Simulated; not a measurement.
# RbSi2Co2, r2SCAN: a self-consistent calculation at fixed positions

Program: an electronic-structure code (development build), plane waves with its own PAW datasets. The cell is a known structure type with other elements put in, at an estimated volume. It was generated, and needn't be a real material.

## Input

Lengths are in Å, energies in eV and positions fractional. Keys for the starting density, mixing and convergence are left out.

```yaml
crystal:
  lattice:
    - [0.0, 4.202613, 0.0]
    - [4.202613, 0.0, 0.0]
    - [2.101307, 2.101307, -5.271571]
  atoms:
    - { symbol: Rb, position: [0.0, 0.0, 0.0] }
    - { symbol: Si, position: [0.38, 0.38, 0.24] }
    - { symbol: Si, position: [0.62, 0.62, 0.76] }
    - { symbol: Co, position: [0.75, 0.25, 0.5] }
    - { symbol: Co, position: [0.25, 0.75, 0.5] }
kpoints:
  mp_grid: { grid: [5, 5, 4], shift: [0.5, 0.5, 0.0] }
magnetization:
  spin_polarized: false
scf:
  occupations: { method: fermi_dirac }
  lower_state_search: "off"
hamiltonian:
  pseudopotentials: { kind: paw }
  xc: r2scan
basis:
  ecutwfc: 500
```

## Result

- Free energy: -14817.1651 eV per cell, -2963.4330 eV per atom (its zero depends on the PAW datasets)
- Energy extrapolated to zero smearing: -14817.1082 eV per cell
- Valence electrons: 51
- k-points at the start of the run: 33
- Spin: not polarised

Electrons near each atom are the smooth valence density's integral over a sphere (radii in Å: Rb 1.40, Si 1.40, Co 1.39). The spheres may overlap, only waves up to 11 Å⁻¹ are summed, and the values aren't ionic charges.

| Atom | Electrons |
|---|---|
| Rb 1 | 7.56 |
| Si 2 | 3.36 |
| Si 3 | 3.36 |
| Co 4 | 16.46 |
| Co 5 | 16.46 |

Long-wave Fourier components of the smooth valence density, as its integral over the cell times exp(-iG·r), in electrons:

| h k l | d, Å | Re | Im |
|---|---|---|---|
| 0 0 1 | 5.272 | -23.6 | 0.00 |
| 0 1 1 | 3.904 | 2.80 | 0.00 |
| 1 0 1 | 3.904 | 2.80 | 0.00 |
| 0 1 0 | 3.904 | 2.80 | 0.00 |
| 1 0 0 | 3.904 | 2.80 | 0.00 |
| 1 1 1 | 2.972 | -18.9 | 0.00 |
| 1 -1 0 | 2.972 | -18.9 | 0.00 |
| 0 1 2 | 2.696 | 4.53 | 0.00 |
| 0 1 -1 | 2.696 | 4.53 | 0.00 |
| 1 0 2 | 2.696 | 4.53 | 0.00 |
| 1 0 -1 | 2.696 | 4.53 | 0.00 |
| 0 0 2 | 2.636 | 25.4 | 0.00 |
| 1 -1 -1 | 2.589 | 26.6 | 0.00 |
| 1 1 0 | 2.589 | 26.6 | 0.00 |

This state isn't known to be the ground state.
